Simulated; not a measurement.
# O4HoBrBi2, PBE: a self-consistent calculation at fixed positions

Program: an electronic-structure code (development build), plane waves with its own PAW datasets. The cell is a known structure type with other elements put in, then strained and with its atoms displaced. It was generated, and needn't be a real material.

## Input

Lengths are in Å, energies in eV and positions fractional. Keys for the starting density, mixing and convergence are left out.

```yaml
crystal:
  lattice:
    - [3.854256, 0.000786, 0.001382]
    - [0.000786, 3.85049, 0.009775]
    - [0.00319, 0.022563, 8.906726]
  atoms:
    - { symbol: O, position: [0.442787, 0.081262, 0.832677] }
    - { symbol: O, position: [0.967252, 0.439901, 0.845208] }
    - { symbol: O, position: [0.532638, 0.050161, 0.150771] }
    - { symbol: O, position: [0.986315, 0.517798, 0.137365] }
    - { symbol: Ho, position: [0.944663, 0.95951, 0.019787] }
    - { symbol: Br, position: [0.96818, 0.028804, 0.499561] }
    - { symbol: Bi, position: [0.539312, 0.539707, 0.714468] }
    - { symbol: Bi, position: [0.461896, 0.527684, 0.281623] }
kpoints:
  mp_grid: { grid: [5, 5, 2], shift: [0.0, 0.5, 0.5] }
magnetization:
  spin_polarized: false
scf:
  occupations: { method: fermi_dirac }
  lower_state_search: "off"
hamiltonian:
  pseudopotentials: { kind: paw }
  xc: pbe
basis:
  ecutwfc: 420
```

## Result

- Free energy: -41164.9377 eV per cell, -5145.6172 eV per atom (its zero depends on the PAW datasets)
- Energy extrapolated to zero smearing: -41164.5952 eV per cell
- Valence electrons: 82
- k-points at the start of the run: 25
- Spin: not polarised

Electrons near each atom are the smooth valence density's integral over a sphere (radii in Å: O 0.95, Ho 1.40, Br 1.40, Bi 1.40). The spheres may overlap, only waves up to 11 Å⁻¹ are summed, and the values aren't ionic charges.

| Atom | Electrons |
|---|---|
| O 1 | 5.65 |
| O 2 | 5.65 |
| O 3 | 5.75 |
| O 4 | 5.74 |
| Ho 5 | 19.31 |
| Br 6 | 6.10 |
| Bi 7 | 12.89 |
| Bi 8 | 12.69 |

Long-wave Fourier components of the smooth valence density, as its integral over the cell times exp(-iG·r), in electrons:

| h k l | d, Å | Re | Im |
|---|---|---|---|
| 0 0 1 | 8.907 | 20.9 | -1.71 |
| 0 0 2 | 4.453 | -5.82 | -5.30 |
| 1 0 0 | 3.854 | 0.21 | 6.95 |
| 0 1 0 | 3.850 | -0.25 | 1.90 |
| 0 1 1 | 3.541 | 16.3 | -1.00 |
| 1 0 1 | 3.538 | 13.2 | 3.27 |
| 1 0 -1 | 3.536 | 16.8 | 6.41 |
| 0 1 -1 | 3.528 | 11.1 | 2.55 |
| 0 0 3 | 2.969 | 1.99 | -7.33 |
| 0 1 2 | 2.920 | 31.3 | -1.12 |
| 1 0 2 | 2.915 | 33.7 | 2.55 |
| 1 0 -2 | 2.913 | 25.1 | 7.50 |
| 0 1 -2 | 2.905 | 23.7 | 4.83 |
| 1 1 0 | 2.725 | 10.4 | 4.84 |

This state isn't known to be the ground state.
